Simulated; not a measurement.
# Br2N2Hf, HSE06: a self-consistent calculation at fixed positions

Program: an electronic-structure code (development build), plane waves with its own PAW datasets. The cell is a crystal's, with a point defect. It was generated, and needn't be a real material.

## Input

Lengths are in Å, energies in eV and positions fractional. Keys for the starting density, mixing and convergence are left out.

```yaml
crystal:
  lattice:
    - [4.11551, 0.090724, 0.166454]
    - [0.078479, 3.594844, -0.006068]
    - [0.349526, -0.01473, 8.446894]
  atoms:
    - { symbol: Br, position: [0.26346, 0.237591, 0.348228] }
    - { symbol: Br, position: [0.769649, 0.771781, 0.661403] }
    - { symbol: "N", position: [0.241082, 0.250185, 0.9619] }
    - { symbol: "N", position: [0.726111, 0.760569, 0.040243] }
    - { symbol: Hf, position: [0.735287, 0.233231, 0.8931] }
kpoints:
  mp_grid: { grid: [3, 3, 1], shift: [0, 0, 0] }
magnetization:
  spin_polarized: false
scf:
  occupations: { method: gaussian, width: 0.1895 }
hamiltonian:
  pseudopotentials: { kind: paw }
  xc: hse06
basis:
  ecutwfc: 420
```

## Result

The hybrid ran on the mesh above. Its free energy and density were then corrected to a 5×5×2 mesh, by adding the change that a PBE run showed between the two meshes.

- Free energy: -22055.6686 eV per cell, -4411.1337 eV per atom (its zero depends on the PAW datasets)
- Valence electrons: 50
- k-points at the start of the run: 5
- Spin: not polarised

Electrons near each atom are the smooth valence density's integral over a sphere (radii in Å: Br 1.40, N 1.02, Hf 1.40). The spheres may overlap, only waves up to 11 Å⁻¹ are summed, and the values aren't ionic charges.

| Atom | Electrons |
|---|---|
| Br 1 | 5.72 |
| Br 2 | 6.17 |
| N 3 | 4.54 |
| N 4 | 4.45 |
| Hf 5 | 24.18 |

Long-wave Fourier components of the smooth valence density, as its integral over the cell times exp(-iG·r), in electrons:

| h k l | d, Å | Re | Im |
|---|---|---|---|
| 0 0 1 | 8.426 | 21.3 | 15.2 |
| 0 0 2 | 4.213 | 8.34 | 20.1 |
| 1 0 0 | 4.102 | -2.11 | 20.3 |
| 1 0 1 | 3.813 | -18.7 | 15.3 |
| 0 1 0 | 3.592 | 3.09 | -19.1 |
| 1 0 -1 | 3.575 | 14.3 | 15.3 |
| 0 1 -1 | 3.312 | -6.15 | -15.6 |
| 0 1 1 | 3.297 | 8.86 | -12.8 |
| 1 0 2 | 3.067 | -9.36 | 1.60 |
| 1 0 -2 | 2.826 | 8.07 | 4.92 |
| 0 0 3 | 2.809 | 2.20 | 14.6 |
| 1 1 0 | 2.764 | 5.25 | 3.45 |
| 0 1 -2 | 2.742 | -22.6 | -5.67 |
| 0 1 2 | 2.725 | 23.1 | -2.71 |

This state isn't known to be the ground state.
